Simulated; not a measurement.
# RbF3V, r2SCAN +U: a self-consistent calculation at fixed positions

Program: an electronic-structure code (development build), plane waves with its own PAW datasets. The cell is strained, with displaced atoms. It was generated, and needn't be a real material.

## Input

Lengths are in Å, energies in eV and positions fractional. Keys for the starting density, mixing and convergence are left out.

```yaml
crystal:
  lattice:
    - [4.212657, -0.022444, 0.012659]
    - [-0.022444, 4.082986, -0.056954]
    - [0.012659, -0.056954, 4.146227]
  atoms:
    - { symbol: Rb, position: [0.946926, 0.990729, 0.005575] }
    - { symbol: F, position: [0.527586, 0.467929, 0.954848] }
    - { symbol: F, position: [0.956153, 0.482848, 0.542161] }
    - { symbol: F, position: [0.513589, 0.991479, 0.484931] }
    - { symbol: V, position: [0.501669, 0.459976, 0.509366] }
kpoints:
  mp_grid: { grid: [4, 5, 4], shift: [0.0, 0.0, 0.0] }
magnetization:
  spin_polarized: true
scf:
  occupations: { method: fermi_dirac }
hamiltonian:
  pseudopotentials: { kind: paw }
  xc: r2scan
  hubbard:
    projectors: all-electron-ortho-atomic
    sites: [{ species: V, l: d, u_eff: 1.71 }]
basis:
  ecutwfc: 500
```

## Result

- Free energy: -8629.7682 eV per cell, -1725.9536 eV per atom (its zero depends on the PAW datasets)
- Energy extrapolated to zero smearing: -8629.7682 eV per cell
- Valence electrons: 43
- k-points at the start of the run: 42
- Spin: collinear
- Total spin moment of the cell: about 3.0 μB

Electrons near each atom are the smooth valence density's integral over a sphere (radii in Å: Rb 1.40, F 0.96, V 1.40). The spheres may overlap, only waves up to 11 Å⁻¹ are summed, and the values aren't ionic charges. The spin moments are the program's own, from other spheres that don't overlap.

| Atom | Electrons | Spin moment, μB |
|---|---|---|
| Rb 1 | 7.51 | 0.00 |
| F 2 | 6.81 | 0.03 |
| F 3 | 6.79 | 0.02 |
| F 4 | 6.80 | 0.03 |
| V 5 | 12.71 | 2.05 |

Eigenvalues of the Hubbard occupation matrices (spin up; spin down):

- V 5 3d: 0.11 0.12 0.99 0.99 0.99; 0.04 0.04 0.04 0.10 0.11

Long-wave Fourier components of the smooth valence density, as its integral over the cell times exp(-iG·r), in electrons:

| h k l | d, Å | Re | Im |
|---|---|---|---|
| 1 0 0 | 4.212 | -10.9 | 5.37 |
| 0 0 1 | 4.145 | -10.4 | 3.19 |
| 0 1 0 | 4.082 | -9.98 | -3.72 |
| 1 0 1 | 2.963 | 6.77 | 0.00 |
| 0 1 -1 | 2.949 | 6.12 | 5.62 |
| 1 -1 0 | 2.947 | 6.20 | -3.23 |
| 1 0 -1 | 2.946 | 7.85 | 0.48 |
| 1 1 0 | 2.916 | 6.66 | 1.79 |
| 0 1 1 | 2.869 | 7.14 | -2.53 |
| 1 -1 1 | 2.430 | 10.6 | 1.88 |
| 1 1 -1 | 2.403 | 9.07 | 0.17 |
| 1 -1 -1 | 2.375 | 8.50 | 0.28 |
| 1 1 1 | 2.367 | 9.66 | 2.03 |
| 2 0 0 | 2.106 | 19.7 | 1.28 |

This state isn't known to be the ground state.
